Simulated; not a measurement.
# O6AuGd2, a composed functional: a self-consistent calculation at fixed positions

Program: an electronic-structure code (development build), plane waves with its own PAW datasets. The cell is a crystal's, with a point defect. It was generated, and needn't be a real material.

## Input

Lengths are in Å, energies in eV and positions fractional. Keys for the starting density, mixing and convergence are left out.

```yaml
crystal:
  lattice:
    - [3.803327, -0.011511, -0.036508]
    - [-0.125616, 5.799767, 0.053979]
    - [-1.700145, -0.0254, 6.970624]
  atoms:
    - { symbol: O, position: [0.065741, 0.805392, 0.797162] }
    - { symbol: O, position: [0.841633, 0.220161, 0.218848] }
    - { symbol: Au, position: [0.018002, 0.992291, 0.970831] }
    - { symbol: O, position: [0.256814, 0.309975, 0.903632] }
    - { symbol: O, position: [0.854045, 0.711471, 0.120347] }
    - { symbol: Gd, position: [0.409914, 0.48559, 0.239874] }
    - { symbol: Gd, position: [0.643057, 0.504717, 0.744616] }
    - { symbol: O, position: [0.490262, 0.755749, 0.482056] }
    - { symbol: O, position: [0.540787, 0.246175, 0.547686] }
kpoints:
  mp_grid: { grid: [5, 3, 3], shift: [0.5, 0.5, 0.0] }
magnetization:
  spin_polarized: false
scf:
  occupations: { method: fermi_dirac }
  lower_state_search: "off"
hamiltonian:
  pseudopotentials: { kind: paw }
  xc: { exchange: { rpw86: 0.72, b88: 0.28 }, correlation: lda }
basis:
  ecutwfc: 420
```

## Result

- Free energy: -35694.2459 eV per cell, -3966.0273 eV per atom (its zero depends on the PAW datasets)
- Energy extrapolated to zero smearing: -35693.9018 eV per cell
- Valence electrons: 91
- k-points at the start of the run: 23
- Spin: not polarised

Electrons near each atom are the smooth valence density's integral over a sphere (radii in Å: O 0.95, Au 1.40, Gd 1.40). The spheres may overlap, only waves up to 11 Å⁻¹ are summed, and the values aren't ionic charges.

| Atom | Electrons |
|---|---|
| O 1 | 5.80 |
| O 2 | 5.44 |
| Au 3 | 18.26 |
| O 4 | 5.59 |
| O 5 | 5.56 |
| Gd 6 | 15.69 |
| Gd 7 | 15.93 |
| O 8 | 5.42 |
| O 9 | 5.48 |

Long-wave Fourier components of the smooth valence density, as its integral over the cell times exp(-iG·r), in electrons:

| h k l | d, Å | Re | Im |
|---|---|---|---|
| 0 0 1 | 6.954 | 17.5 | 3.29 |
| 0 1 0 | 5.800 | -13.5 | -0.17 |
| 0 1 1 | 4.464 | 8.78 | 3.63 |
| 0 1 -1 | 4.444 | 14.8 | -2.61 |
| 1 0 0 | 3.685 | -4.31 | 3.67 |
| 1 0 -1 | 3.649 | 30.4 | -7.71 |
| 0 0 2 | 3.477 | -8.96 | 1.22 |
| 1 -1 0 | 3.143 | 30.4 | -8.61 |
| 1 -1 -1 | 3.124 | -1.21 | -6.42 |
| 1 1 0 | 3.079 | 26.8 | 2.36 |
| 1 1 -1 | 3.054 | -2.93 | 3.99 |
| 0 1 2 | 2.988 | 29.4 | 7.34 |
| 0 1 -2 | 2.976 | 28.5 | -4.98 |
| 1 0 1 | 2.968 | 19.2 | -0.49 |

This state isn't known to be the ground state.
